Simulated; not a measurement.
# PtCoO2, r2SCAN +U: a self-consistent calculation at fixed positions

Program: an electronic-structure code (development build), plane waves with its own PAW datasets. The cell is a known structure type with other elements put in, then strained and with its atoms displaced. It was generated, and needn't be a real material.

## Input

Lengths are in Å, energies in eV and positions fractional. Keys for the starting density, mixing and convergence are left out.

```yaml
crystal:
  lattice:
    - [1.425122, 2.459801, -0.00313]
    - [-1.436412, 2.466319, -0.002307]
    - [0.002039, -1.648615, 5.999066]
  atoms:
    - { symbol: Pt, position: [0.882916, 0.976309, 0.983475] }
    - { symbol: Co, position: [0.516476, 0.605149, 0.528706] }
    - { symbol: O, position: [0.027484, 0.118174, 0.336305] }
    - { symbol: O, position: [0.944507, 0.942136, 0.68276] }
kpoints:
  mp_grid: { grid: [7, 7, 3], shift: [0.5, 0.0, 0.0] }
magnetization:
  spin_polarized: true
scf:
  occupations: { method: gaussian, width: 0.0962 }
hamiltonian:
  pseudopotentials: { kind: paw }
  xc: r2scan
  hubbard:
    projectors: all-electron-ortho-atomic
    sites: [{ species: Co, l: d, u: 5.36, j: 0.83 }]
basis:
  ecutwfc: 500
```

## Result

- Free energy: -18801.1633 eV per cell, -4700.2908 eV per atom (its zero depends on the PAW datasets)
- Energy extrapolated to zero smearing: -18801.1603 eV per cell
- Valence electrons: 47
- k-points at the start of the run: 74
- Spin: collinear
- Total spin moment of the cell: about 2.1 μB

Electrons near each atom are the smooth valence density's integral over a sphere (radii in Å: Pt 1.40, Co 1.39, O 0.95). The spheres may overlap, only waves up to 11 Å⁻¹ are summed, and the values aren't ionic charges. The spin moments are the program's own, from other spheres that don't overlap.

| Atom | Electrons | Spin moment, μB |
|---|---|---|
| Pt 1 | 17.11 | -0.12 |
| Co 2 | 17.74 | 2.17 |
| O 3 | 5.72 | -0.17 |
| O 4 | 5.94 | -0.04 |

Eigenvalues of the Hubbard occupation matrices (spin up; spin down):

- Co 2 3d: 0.84 0.96 0.99 0.99 1.00; 0.07 0.13 0.20 0.99 0.99

Long-wave Fourier components of the smooth valence density, as its integral over the cell times exp(-iG·r), in electrons:

| h k l | d, Å | Re | Im |
|---|---|---|---|
| 0 0 1 | 5.997 | -4.81 | 4.65 |
| 0 0 2 | 2.999 | 17.2 | -1.51 |
| 0 1 0 | 2.456 | 6.10 | 6.89 |
| 1 0 0 | 2.446 | 2.60 | 7.53 |
| 1 1 -1 | 2.441 | -0.71 | 12.0 |
| 0 1 -1 | 2.390 | 18.5 | -4.76 |
| 1 0 -1 | 2.382 | 16.0 | 5.45 |
| 1 1 0 | 2.374 | 18.1 | -1.66 |
| 0 1 1 | 2.171 | 8.23 | -4.34 |
| 1 0 1 | 2.163 | 10.0 | 2.39 |
| 1 1 -2 | 2.162 | 8.53 | 0.45 |
| 0 1 -2 | 2.042 | -8.34 | 2.87 |
| 1 0 -2 | 2.038 | -8.32 | -0.10 |
| 1 1 1 | 2.030 | -7.96 | 14.3 |

This state isn't known to be the ground state.
